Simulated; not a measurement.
# H6Cl2Ge2, r2SCAN50: a self-consistent calculation at fixed positions

Program: an electronic-structure code (development build), plane waves with its own PAW datasets. The cell is a known structure type with other elements put in, at an estimated volume. It was generated, and needn't be a real material. It carries a charge of -2 e.

## Input

Lengths are in Å, energies in eV and positions fractional. Keys for the starting density, mixing and convergence are left out.

```yaml
crystal:
  lattice:
    - [2.575556, 4.460994, 0.0]
    - [-2.575556, 4.460994, 0.0]
    - [0.0, -2.973993, 5.028396]
  atoms:
    - { symbol: H, position: [0.5621, 0.9638, 0.7149] }
    - { symbol: H, position: [0.189, 0.5621, 0.7149] }
    - { symbol: H, position: [0.9638, 0.189, 0.7149] }
    - { symbol: H, position: [0.4379, 0.0362, 0.2851] }
    - { symbol: H, position: [0.811, 0.4379, 0.2851] }
    - { symbol: H, position: [0.0362, 0.811, 0.2851] }
    - { symbol: Cl, position: [0.36694, 0.36694, 0.10082] }
    - { symbol: Cl, position: [0.63306, 0.63306, 0.89918] }
    - { symbol: Ge, position: [0.15927, 0.15927, 0.47781] }
    - { symbol: Ge, position: [0.84073, 0.84073, 0.52219] }
kpoints:
  mp_grid: { grid: [3, 3, 2], shift: [0, 0, 0] }
magnetization:
  spin_polarized: false
scf:
  occupations: { method: fermi_dirac }
hamiltonian:
  pseudopotentials: { kind: paw }
  xc: r2scan50
total_charge: -2
basis:
  ecutwfc: 500
```

## Result

The hybrid ran on the mesh above. Its free energy and density were then corrected to a 4×4×4 mesh, by adding the change that an r2SCAN run showed between the two meshes.

- Free energy: -10848.4367 eV per cell, -1084.8437 eV per atom (its zero depends on the PAW datasets)
- Valence electrons: 50
- k-points at the start of the run: 10
- Spin: not polarised

Electrons near each atom are the smooth valence density's integral over a sphere (radii in Å: H 0.66, Cl 1.28, Ge 1.40). The spheres may overlap, only waves up to 11 Å⁻¹ are summed, and the values aren't ionic charges.

| Atom | Electrons |
|---|---|
| H 1 | 0.63 |
| H 2 | 0.63 |
| H 3 | 0.63 |
| H 4 | 0.63 |
| H 5 | 0.63 |
| H 6 | 0.63 |
| Cl 7 | 6.42 |
| Cl 8 | 6.42 |
| Ge 9 | 13.00 |
| Ge 10 | 13.00 |

Long-wave Fourier components of the smooth valence density, as the integral over the cell of the density times exp(-iG·r), in electrons:

| h k l | d, Å | Re | Im |
|---|---|---|---|
| 0 0 1 | 5.028 | -15.7 | 0.00 |
| 0 1 0 | 4.278 | 5.99 | 0.00 |
| 1 0 0 | 4.278 | 5.99 | 0.00 |
| 1 1 -1 | 4.278 | 5.98 | 0.00 |
| 1 1 0 | 3.840 | -10.7 | 0.00 |
| 0 1 -1 | 3.840 | -10.7 | 0.00 |
| 1 0 -1 | 3.840 | -10.7 | 0.00 |
| 0 1 1 | 2.880 | -18.7 | 0.00 |
| 1 0 1 | 2.880 | -18.7 | 0.00 |
| 1 1 -2 | 2.880 | -18.7 | 0.00 |
| 1 2 -1 | 2.576 | 21.5 | 0.00 |
| 2 1 -1 | 2.576 | 21.5 | 0.00 |
| 1 -1 0 | 2.576 | 21.5 | 0.00 |
| 0 0 2 | 2.514 | 15.1 | 0.00 |

This state isn't known to be the ground state.
